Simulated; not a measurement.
# MnSe, LDA: a self-consistent calculation at fixed positions

Program: an electronic-structure code (development build), plane waves with its own PAW datasets. The cell is strained, with displaced atoms. It was generated, and needn't be a real material.

## Input

Lengths are in Å, energies in eV and positions fractional. Keys for the starting density, mixing and convergence are left out.

```yaml
crystal:
  lattice:
    - [0.047381, 2.739809, 2.760404]
    - [2.785409, 0.002039, 2.805746]
    - [2.775135, 2.774877, 0.012313]
  atoms:
    - { symbol: Mn, position: [0.993069, 0.984887, 0.042487] }
    - { symbol: Se, position: [0.492164, 0.530144, 0.471762] }
kpoints:
  mp_grid: { grid: [6, 6, 6], shift: [0.5, 0.5, 0.5] }
magnetization:
  spin_polarized: false
scf:
  occupations: { method: fermi_dirac }
  lower_state_search: "off"
hamiltonian:
  pseudopotentials: { kind: paw }
  xc: lda
basis:
  ecutwfc: 420
```

## Result

- Free energy: -9222.5113 eV per cell, -4611.2557 eV per atom (its zero depends on the PAW datasets)
- Energy extrapolated to zero smearing: -9222.3793 eV per cell
- Valence electrons: 31
- k-points at the start of the run: 108
- Spin: not polarised

Electrons near each atom are the smooth valence density's integral over a sphere (radii in Å: Mn 1.40, Se 1.40). The spheres may overlap, only waves up to 11 Å⁻¹ are summed, and the values aren't ionic charges.

| Atom | Electrons |
|---|---|
| Mn 1 | 14.03 |
| Se 2 | 14.92 |

Long-wave Fourier components of the smooth valence density, as its integral over the cell times exp(-iG·r), in electrons:

| h k l | d, Å | Re | Im |
|---|---|---|---|
| 1 1 1 | 3.214 | -0.62 | -1.83 |
| 0 1 0 | 3.211 | -0.38 | 3.20 |
| 0 0 1 | 3.195 | -0.74 | -4.90 |
| 1 0 0 | 3.142 | -0.51 | -0.09 |
| 1 1 0 | 2.776 | 19.9 | -0.05 |
| 1 0 1 | 2.756 | 19.5 | 0.09 |
| 0 1 1 | 2.756 | 19.9 | -1.81 |
| 1 2 1 | 1.977 | 15.1 | -1.41 |
| 0 1 -1 | 1.968 | 14.1 | -0.09 |
| 1 1 2 | 1.962 | 14.3 | -1.25 |
| 2 1 1 | 1.944 | 14.8 | 0.02 |
| 1 0 -1 | 1.936 | 14.4 | 1.29 |
| 1 -1 0 | 1.936 | 14.6 | 1.39 |
| 1 2 0 | 1.685 | -0.07 | 3.52 |

This state isn't known to be the ground state.
